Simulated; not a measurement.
# O12Sn8K8, r2SCAN: a self-consistent calculation at fixed positions

Program: an electronic-structure code (development build), plane waves with its own PAW datasets. The cell is strained, with displaced atoms. It was generated, and needn't be a real material.

## Input

Lengths are in Å, energies in eV and positions fractional. Keys for the starting density, mixing and convergence are left out.

```yaml
crystal:
  lattice:
    - [5.918942, 3.34946, -5.191882]
    - [-0.116406, 7.009984, 5.271281]
    - [2.825381, -1.6098, 10.262376]
  atoms:
    - { symbol: O, position: [0.635406, 0.594278, 0.774198] }
    - { symbol: O, position: [0.128185, 0.14588, 0.755086] }
    - { symbol: O, position: [0.879229, 0.903512, 0.228243] }
    - { symbol: O, position: [0.349934, 0.38872, 0.218823] }
    - { symbol: O, position: [0.625771, 0.612876, 0.2686] }
    - { symbol: O, position: [0.131748, 0.135657, 0.264131] }
    - { symbol: O, position: [0.900298, 0.895129, 0.750391] }
    - { symbol: O, position: [0.396489, 0.329379, 0.76302] }
    - { symbol: O, position: [0.719129, 0.23784, 0.99459] }
    - { symbol: O, position: [0.220228, 0.783988, 0.983094] }
    - { symbol: O, position: [0.050949, 0.516497, 0.48685] }
    - { symbol: O, position: [0.531267, 0.988115, 0.531937] }
    - { symbol: Sn, position: [0.904394, 0.107914, 0.23919] }
    - { symbol: Sn, position: [0.396225, 0.614131, 0.234093] }
    - { symbol: Sn, position: [0.633759, 0.870704, 0.716257] }
    - { symbol: Sn, position: [0.131672, 0.323149, 0.772755] }
    - { symbol: Sn, position: [0.618629, 0.351195, 0.764352] }
    - { symbol: Sn, position: [0.109172, 0.894585, 0.751497] }
    - { symbol: Sn, position: [0.85441, 0.631375, 0.292864] }
    - { symbol: Sn, position: [0.363282, 0.130247, 0.255314] }
    - { symbol: K, position: [0.010177, 0.023982, 0.02507] }
    - { symbol: K, position: [0.540347, 0.46946, 0.021977] }
    - { symbol: K, position: [0.743811, 0.767483, 0.484393] }
    - { symbol: K, position: [0.251791, 0.258628, 0.515904] }
    - { symbol: K, position: [0.750515, 0.243356, 0.515993] }
    - { symbol: K, position: [0.217855, 0.725368, 0.47234] }
    - { symbol: K, position: [0.976836, 0.499422, 0.991441] }
    - { symbol: K, position: [0.487715, 0.012202, 0.98631] }
kpoints:
  mp_grid: { grid: [3, 3, 2], shift: [0.5, 0.5, 0.0] }
magnetization:
  spin_polarized: false
scf:
  occupations: { method: fermi_dirac }
  lower_state_search: "off"
hamiltonian:
  pseudopotentials: { kind: paw }
  xc: r2scan
basis:
  ecutwfc: 500
```

## Result

- Free energy: -67471.8597 eV per cell, -2409.7093 eV per atom (its zero depends on the PAW datasets)
- Energy extrapolated to zero smearing: -67471.8574 eV per cell
- Valence electrons: 256
- k-points at the start of the run: 10
- Spin: not polarised

Electrons near each atom are the smooth valence density's integral over a sphere (radii in Å: O 0.95, Sn 1.40, K 1.40). The spheres may overlap, only waves up to 11 Å⁻¹ are summed, and the values aren't ionic charges.

| Atom | Electrons |
|---|---|
| O 1 | 5.62 |
| O 2 | 5.98 |
| O 3 | 5.80 |
| O 4 | 5.67 |
| O 5 | 5.93 |
| O 6 | 5.82 |
| O 7 | 5.84 |
| O 8 | 5.74 |
| O 9 | 5.75 |
| O 10 | 5.70 |
| O 11 | 5.78 |
| O 12 | 6.07 |
| Sn 13 | 13.01 |
| Sn 14 | 12.69 |
| Sn 15 | 13.58 |
| Sn 16 | 13.10 |
| Sn 17 | 12.70 |
| Sn 18 | 12.92 |
| Sn 19 | 13.02 |
| Sn 20 | 12.26 |
| K 21 | 7.85 |
| K 22 | 7.82 |
| K 23 | 7.82 |
| K 24 | 7.84 |
| K 25 | 7.84 |
| K 26 | 7.94 |
| K 27 | 7.84 |
| K 28 | 7.88 |

Long-wave Fourier components of the smooth valence density, as its integral over the cell times exp(-iG·r), in electrons:

| h k l | d, Å | Re | Im |
|---|---|---|---|
| 0 0 1 | 8.434 | 1.34 | 0.07 |
| 0 1 1 | 7.836 | 9.35 | -3.28 |
| 1 0 -1 | 7.743 | 0.53 | -1.04 |
| 0 1 0 | 7.704 | 7.35 | -10.5 |
| 1 0 0 | 7.492 | 2.54 | 1.31 |
| 1 -1 -1 | 6.302 | -4.19 | -1.92 |
| 1 1 0 | 5.935 | 1.37 | 0.83 |
| 1 -1 -2 | 5.162 | -93.9 | 3.83 |
| 1 -1 0 | 4.942 | 35.6 | -5.51 |
| 1 1 -1 | 4.887 | 29.9 | -2.81 |
| 1 1 1 | 4.821 | 26.3 | -8.78 |
| 1 0 -2 | 4.786 | -1.43 | -5.21 |
| 0 1 2 | 4.776 | -9.43 | -6.35 |
| 0 1 -1 | 4.687 | -8.32 | -15.9 |

This state isn't known to be the ground state.
